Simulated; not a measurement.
# Cr3Tl3Y3, PBE +U: a self-consistent calculation at fixed positions

Program: an electronic-structure code (development build), plane waves with its own PAW datasets. The cell is a known structure type with other elements put in, at an estimated volume. It was generated, and needn't be a real material.

## Input

Lengths are in Å, energies in eV and positions fractional. Keys for the starting density, mixing and convergence are left out.

```yaml
crystal:
  lattice:
    - [3.86137165, 6.68808773, 0.0]
    - [-3.86137165, 6.68808773, 0.0]
    - [0.0, 0.0, 3.7387734]
  atoms:
    - { symbol: Cr, position: [0.0, 0.0, 0.5], spin: 3.0 }
    - { symbol: Tl, position: [0.245, 0.755, 0.0] }
    - { symbol: Tl, position: [0.755, 0.0, 0.0] }
    - { symbol: Tl, position: [0.0, 0.245, 0.0] }
    - { symbol: Cr, position: [0.3333, 0.3334, 0.0], spin: 3.0 }
    - { symbol: Cr, position: [0.6667, 0.6666, 0.0], spin: 3.0 }
    - { symbol: "Y", position: [0.585, 0.415, 0.5] }
    - { symbol: "Y", position: [0.415, 0.0, 0.5] }
    - { symbol: "Y", position: [0.0, 0.585, 0.5] }
kpoints:
  mp_grid: { grid: [3, 3, 5], shift: [0.0, 0.0, 0.5] }
magnetization:
  spin_polarized: true
scf:
  occupations: { method: fermi_dirac, width: 0.0429 }
  lower_state_search: "off"
hamiltonian:
  pseudopotentials: { kind: paw }
  xc: pbe
  hubbard:
    projectors: all-electron-ortho-atomic
    sites: [{ species: Cr, l: d, u_eff: 4.16 }]
basis:
  ecutwfc: 420
```

## Result

- Free energy: -56004.6163 eV per cell, -6222.7351 eV per atom (its zero depends on the PAW datasets)
- Energy extrapolated to zero smearing: -56004.6033 eV per cell
- Valence electrons: 114
- k-points at the start of the run: 12
- Spin: collinear
- Total spin moment of the cell: about 13.3 μB

Electrons near each atom are the smooth valence density's integral over a sphere (radii in Å: Cr 1.40, Tl 1.40, Y 1.40). The spheres may overlap, only waves up to 11 Å⁻¹ are summed, and the values aren't ionic charges. The spin moments are the program's own, from other spheres that don't overlap.

| Atom | Electrons | Spin moment, μB |
|---|---|---|
| Cr 1 | 13.44 | 3.94 |
| Tl 2 | 11.54 | 0.01 |
| Tl 3 | 11.54 | 0.01 |
| Tl 4 | 11.54 | 0.01 |
| Cr 5 | 13.19 | 4.15 |
| Cr 6 | 13.19 | 4.15 |
| Y 7 | 8.94 | -0.03 |
| Y 8 | 8.94 | -0.03 |
| Y 9 | 8.94 | -0.03 |

Long-wave Fourier components of the smooth valence density, as its integral over the cell times exp(-iG·r), in electrons:

| h k l | d, Å | Re | Im |
|---|---|---|---|
| 0 1 0 | 6.688 | 5.30 | 0.00 |
| 1 0 0 | 6.688 | 5.32 | 0.00 |
| 1 1 0 | 6.688 | 5.32 | 0.00 |
| 1 2 0 | 3.861 | 16.0 | 4.12 |
| 1 -1 0 | 3.861 | 16.0 | 4.12 |
| 2 1 0 | 3.861 | 16.0 | -4.12 |
| 0 0 1 | 3.739 | 16.4 | 0.00 |
| 0 2 0 | 3.344 | 3.81 | 0.00 |
| 2 0 0 | 3.344 | 3.79 | 0.00 |
| 2 2 0 | 3.344 | 3.79 | 0.00 |
| 0 1 1 | 3.264 | -7.70 | 0.00 |
| 0 1 -1 | 3.264 | -7.70 | 0.00 |
| 1 0 1 | 3.264 | -7.69 | 0.00 |
| 1 0 -1 | 3.264 | -7.69 | 0.00 |

This state isn't known to be the ground state.
